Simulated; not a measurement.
# La8Sb8Te8, a composed functional: a self-consistent calculation at fixed positions

Program: an electronic-structure code (development build), plane waves with its own PAW datasets. The cell is a crystal's, with a point defect. It was generated, and needn't be a real material.

## Input

Lengths are in Å, energies in eV and positions fractional. Keys for the starting density, mixing and convergence are left out.

```yaml
crystal:
  lattice:
    - [7.899646, -0.039558, 0.025244]
    - [-0.042126, 8.365726, -0.009331]
    - [0.033179, -0.011517, 10.297262]
  atoms:
    - { symbol: La, position: [0.199988, 0.13215, 0.34585] }
    - { symbol: La, position: [0.232464, 0.634023, 0.351369] }
    - { symbol: La, position: [0.254866, 0.368659, 0.835481] }
    - { symbol: La, position: [0.26724, 0.84514, 0.859926] }
    - { symbol: La, position: [0.720832, 0.097858, 0.120671] }
    - { symbol: La, position: [0.700709, 0.612535, 0.137501] }
    - { symbol: La, position: [0.769347, 0.364543, 0.654413] }
    - { symbol: La, position: [0.770293, 0.892084, 0.674272] }
    - { symbol: Sb, position: [0.076962, 0.131057, 0.020544] }
    - { symbol: Te, position: [0.076829, 0.638019, 0.034329] }
    - { symbol: Sb, position: [0.406717, 0.37971, 0.555115] }
    - { symbol: Sb, position: [0.412525, 0.859512, 0.566019] }
    - { symbol: Sb, position: [0.616984, 0.128535, 0.480063] }
    - { symbol: Sb, position: [0.599769, 0.624006, 0.484845] }
    - { symbol: Sb, position: [0.908905, 0.374405, 0.970869] }
    - { symbol: Sb, position: [0.907542, 0.87397, 0.960578] }
    - { symbol: Te, position: [0.06742, 0.133351, 0.664052] }
    - { symbol: Sb, position: [0.085501, 0.631887, 0.645552] }
    - { symbol: Te, position: [0.42041, 0.402793, 0.14678] }
    - { symbol: Te, position: [0.406033, 0.863849, 0.151394] }
    - { symbol: Te, position: [0.609241, 0.100259, 0.859712] }
    - { symbol: Te, position: [0.563247, 0.625252, 0.860024] }
    - { symbol: Te, position: [0.895575, 0.386206, 0.348378] }
    - { symbol: Te, position: [0.923808, 0.876622, 0.342581] }
kpoints:
  mp_grid: { grid: [3, 2, 2], shift: [0.0, 0.0, 0.5] }
magnetization:
  spin_polarized: false
scf:
  occupations: { method: methfessel_paxton, width: 0.1014 }
  lower_state_search: "off"
hamiltonian:
  pseudopotentials: { kind: paw }
  xc:
    exchange: { pbe: { weight: 1.0, kappa: 1.008, mu: 0.1505 } }
    correlation: { pbe: { weight: 1.0, beta: 0.0625 } }
basis:
  ecutwfc: 420
```

## Result

- Free energy: -156264.8165 eV per cell, -6511.0340 eV per atom (its zero depends on the PAW datasets)
- Energy extrapolated to zero smearing: -156264.8194 eV per cell
- Valence electrons: 336
- k-points at the start of the run: 6
- Spin: not polarised

Electrons near each atom are the smooth valence density's integral over a sphere (radii in Å: La 1.40, Sb 1.40, Te 1.40). The spheres may overlap, only waves up to 11 Å⁻¹ are summed, and the values aren't ionic charges.

| Atom | Electrons |
|---|---|
| La 1 | 8.16 |
| La 2 | 8.26 |
| La 3 | 8.31 |
| La 4 | 8.37 |
| La 5 | 8.37 |
| La 6 | 8.35 |
| La 7 | 8.34 |
| La 8 | 8.37 |
| Sb 9 | 13.48 |
| Te 10 | 14.41 |
| Sb 11 | 13.32 |
| Sb 12 | 13.28 |
| Sb 13 | 13.23 |
| Sb 14 | 13.35 |
| Sb 15 | 13.45 |
| Sb 16 | 13.53 |
| Te 17 | 14.24 |
| Sb 18 | 13.18 |
| Te 19 | 14.24 |
| Te 20 | 14.25 |
| Te 21 | 14.32 |
| Te 22 | 14.25 |
| Te 23 | 14.16 |
| Te 24 | 14.17 |

Long-wave Fourier components of the smooth valence density, as the integral over the cell of the density times exp(-iG·r), in electrons:

| h k l | d, Å | Re | Im |
|---|---|---|---|
| 0 0 1 | 10.297 | 9.03 | 9.32 |
| 0 1 0 | 8.365 | -2.09 | 6.86 |
| 1 0 0 | 7.899 | 3.98 | 6.56 |
| 0 1 -1 | 6.500 | 0.05 | -1.08 |
| 0 1 1 | 6.486 | 6.51 | 9.40 |
| 1 0 1 | 6.287 | 22.3 | -2.99 |
| 1 0 -1 | 6.248 | 23.2 | 2.80 |
| 1 -1 0 | 5.772 | -1.16 | 14.2 |
| 1 1 0 | 5.715 | 15.5 | -0.53 |
| 0 0 2 | 5.149 | 38.0 | -8.16 |
| 1 -1 1 | 5.048 | -9.02 | 2.74 |
| 1 -1 -1 | 5.022 | 9.56 | 3.72 |
| 1 1 1 | 5.003 | -2.91 | -1.62 |
| 1 1 -1 | 4.990 | 1.45 | 2.37 |

This state isn't known to be the ground state.
